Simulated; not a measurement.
# Rh5Y, PBE: a self-consistent calculation at fixed positions

Program: an electronic-structure code (development build), plane waves with its own PAW datasets. The cell is a known structure type with other elements put in, at an estimated volume. It was generated, and needn't be a real material.

## Input

Lengths are in Å, energies in eV and positions fractional. Keys for the starting density, mixing and convergence are left out.

```yaml
crystal:
  lattice:
    - [5.125856, 0.0, 0.0]
    - [-2.562928, 4.439123, 0.0]
    - [0.0, 0.0, 4.136911]
  atoms:
    - { symbol: Rh, position: [0.3333, 0.6667, 0.0] }
    - { symbol: Rh, position: [0.6666, 0.3333, 0.0] }
    - { symbol: "Y", position: [0.0, 0.0, 0.0] }
    - { symbol: Rh, position: [0.5, 0.0, 0.5] }
    - { symbol: Rh, position: [0.5, 0.5, 0.5] }
    - { symbol: Rh, position: [0.0, 0.5, 0.5] }
kpoints:
  mp_grid: { grid: [4, 4, 4], shift: [0.0, 0.0, 0.5] }
magnetization:
  spin_polarized: false
scf:
  occupations: { method: fermi_dirac }
  lower_state_search: "off"
hamiltonian:
  pseudopotentials: { kind: paw }
  xc: pbe
basis:
  ecutwfc: 420
```

## Result

- Free energy: -35864.4179 eV per cell, -5977.4030 eV per atom (its zero depends on the PAW datasets)
- Energy extrapolated to zero smearing: -35864.2982 eV per cell
- Valence electrons: 96
- k-points at the start of the run: 14
- Spin: not polarised

Electrons near each atom are the smooth valence density's integral over a sphere (radii in Å: Rh 1.40, Y 1.40). The spheres may overlap, only waves up to 11 Å⁻¹ are summed, and the values aren't ionic charges.

| Atom | Electrons |
|---|---|
| Rh 1 | 16.63 |
| Rh 2 | 16.63 |
| Y 3 | 8.90 |
| Rh 4 | 16.64 |
| Rh 5 | 16.64 |
| Rh 6 | 16.64 |

Long-wave Fourier components of the smooth valence density, as its integral over the cell times exp(-iG·r), in electrons:

| h k l | d, Å | Re | Im |
|---|---|---|---|
| 0 1 0 | 4.439 | -19.7 | 0.00 |
| 1 0 0 | 4.439 | -19.7 | 0.00 |
| 1 -1 0 | 4.439 | -19.7 | 0.00 |
| 0 0 1 | 4.137 | -5.94 | 0.00 |
| 0 1 1 | 3.026 | 5.23 | 0.00 |
| 0 1 -1 | 3.026 | 5.23 | 0.00 |
| 1 0 1 | 3.026 | 5.23 | 0.00 |
| 1 0 -1 | 3.026 | 5.23 | 0.00 |
| 1 -1 1 | 3.026 | 5.23 | 0.00 |
| 1 -1 -1 | 3.026 | 5.23 | 0.00 |
| 1 1 0 | 2.563 | 13.3 | 0.01 |
| 1 -2 0 | 2.563 | 13.3 | 0.01 |
| 2 -1 0 | 2.563 | 13.3 | 0.01 |
| 0 2 0 | 2.220 | 18.8 | 0.00 |

This state isn't known to be the ground state.
